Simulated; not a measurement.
# YGe2Rh2, revPBE: a self-consistent calculation at fixed positions

Program: an electronic-structure code (development build), plane waves with its own PAW datasets. The cell is disordered. It was generated, and needn't be a real material.

## Input

Lengths are in Å, energies in eV and positions fractional. Keys for the starting density, mixing and convergence are left out.

```yaml
crystal:
  lattice:
    - [5.057399, 0.119558, -0.893645]
    - [-0.93222, 4.527125, -0.041647]
    - [0.55991, -0.080328, 4.154113]
  atoms:
    - { symbol: "Y", position: [0.782724, 0.588124, 0.052615] }
    - { symbol: Ge, position: [0.561037, 0.036934, 0.761723] }
    - { symbol: Ge, position: [0.292353, 0.552067, 0.715997] }
    - { symbol: Rh, position: [0.328788, 0.861254, 0.237304] }
    - { symbol: Rh, position: [0.961138, 0.143346, 0.445756] }
kpoints:
  mp_grid: { grid: [4, 4, 4], shift: [0.5, 0.0, 0.0] }
magnetization:
  spin_polarized: false
scf:
  occupations: { method: fermi_dirac }
  lower_state_search: "off"
hamiltonian:
  pseudopotentials: { kind: paw }
  xc: revpbe
basis:
  ecutwfc: 420
```

## Result

- Free energy: -25269.0678 eV per cell, -5053.8136 eV per atom (its zero depends on the PAW datasets)
- Energy extrapolated to zero smearing: -25269.0076 eV per cell
- Valence electrons: 73
- k-points at the start of the run: 32
- Spin: not polarised

Electrons near each atom are the smooth valence density's integral over a sphere (radii in Å: Y 1.40, Ge 1.40, Rh 1.40). The spheres may overlap, only waves up to 11 Å⁻¹ are summed, and the values aren't ionic charges.

| Atom | Electrons |
|---|---|
| Y 1 | 8.96 |
| Ge 2 | 13.25 |
| Ge 3 | 13.15 |
| Rh 4 | 16.44 |
| Rh 5 | 16.21 |

Long-wave Fourier components of the smooth valence density, as its integral over the cell times exp(-iG·r), in electrons:

| h k l | d, Å | Re | Im |
|---|---|---|---|
| 1 0 0 | 5.052 | -5.53 | -8.33 |
| 0 1 0 | 4.543 | 11.3 | 4.74 |
| 0 0 1 | 4.181 | -6.22 | 2.29 |
| 1 -1 0 | 3.721 | -16.2 | 15.2 |
| 1 0 -1 | 3.306 | -8.47 | 14.9 |
| 0 1 -1 | 3.177 | -13.6 | 18.5 |
| 1 0 1 | 3.142 | -11.2 | -6.35 |
| 1 1 0 | 3.115 | 6.62 | -7.10 |
| 0 1 1 | 2.984 | -1.77 | 3.15 |
| 1 -1 1 | 2.798 | -14.5 | -16.6 |
| 1 -1 -1 | 2.761 | 7.11 | -13.1 |
| 1 1 -1 | 2.593 | 12.6 | 7.71 |
| 2 0 0 | 2.526 | -1.91 | 11.9 |
| 1 1 1 | 2.413 | -32.4 | -6.25 |

This state isn't known to be the ground state.
